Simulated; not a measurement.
# ReTmO6Ba2, PBE: a self-consistent calculation at fixed positions

Program: an electronic-structure code (development build), plane waves with its own PAW datasets. The cell is a slab in vacuum. It was generated, and needn't be a real material.

## Input

Lengths are in Å, energies in eV and positions fractional. Keys for the starting density, mixing and convergence are left out.

```yaml
crystal:
  lattice:
    - [6.040122, 0.0, 0.0]
    - [-0.014897, -5.855912, 0.0]
    - [0.0, 0.0, 17.014308]
  atoms:
    - { symbol: Re, position: [0.894054, 0.109124, 0.056811] }
    - { symbol: Tm, position: [0.383969, 0.633265, 0.062529] }
    - { symbol: O, position: [0.623226, 0.401187, 0.073526] }
    - { symbol: O, position: [0.116333, 0.331573, 0.060285] }
    - { symbol: O, position: [0.11376, 0.853101, 0.060271] }
    - { symbol: O, position: [0.631621, 0.883835, 0.064341] }
    - { symbol: O, position: [0.910592, 0.082721, 0.176337] }
    - { symbol: O, position: [0.400617, 0.607503, 0.189498] }
    - { symbol: Ba, position: [0.880552, 0.565573, 0.1794] }
    - { symbol: Ba, position: [0.410446, 0.089313, 0.179305] }
kpoints:
  mp_grid: { grid: [3, 3, 1], shift: [0.5, 0.5, 0.0] }
magnetization:
  spin_polarized: false
scf:
  occupations: { method: fermi_dirac }
  lower_state_search: "off"
hamiltonian:
  pseudopotentials: { kind: paw }
  xc: pbe
basis:
  ecutwfc: 420
```

## Result

- Free energy: -39087.6276 eV per cell, -3908.7628 eV per atom (its zero depends on the PAW datasets)
- Energy extrapolated to zero smearing: -39087.3621 eV per cell
- Valence electrons: 94
- k-points at the start of the run: 5
- Spin: not polarised

Electrons near each atom are the smooth valence density's integral over a sphere (radii in Å: Re 1.40, Tm 1.40, O 0.95, Ba 1.40). The spheres may overlap, only waves up to 11 Å⁻¹ are summed, and the values aren't ionic charges.

| Atom | Electrons |
|---|---|
| Re 1 | 13.72 |
| Tm 2 | 21.39 |
| O 3 | 5.64 |
| O 4 | 5.66 |
| O 5 | 5.66 |
| O 6 | 5.66 |
| O 7 | 5.55 |
| O 8 | 5.56 |
| Ba 9 | 7.37 |
| Ba 10 | 7.35 |

Long-wave Fourier components of the smooth valence density, as its integral over the cell times exp(-iG·r), in electrons:

| h k l | d, Å | Re | Im |
|---|---|---|---|
| 0 0 1 | 17.014 | 69.8 | -51.4 |
| 0 0 2 | 8.507 | 23.2 | -63.4 |
| 1 0 0 | 6.040 | -5.61 | -4.50 |
| 0 1 0 | 5.856 | -3.93 | 7.26 |
| 1 0 1 | 5.692 | -5.52 | -0.85 |
| 1 0 -1 | 5.692 | -2.73 | -7.68 |
| 0 0 3 | 5.671 | -3.39 | -43.7 |
| 0 1 1 | 5.537 | 0.02 | 8.69 |
| 0 1 -1 | 5.537 | -5.92 | 4.07 |
| 1 0 2 | 4.925 | -4.00 | 0.69 |
| 1 0 -2 | 4.925 | 1.18 | -8.30 |
| 0 1 2 | 4.824 | 3.53 | 7.63 |
| 0 1 -2 | 4.824 | -6.06 | 1.47 |
| 0 0 4 | 4.254 | -3.01 | -28.4 |

This state isn't known to be the ground state.
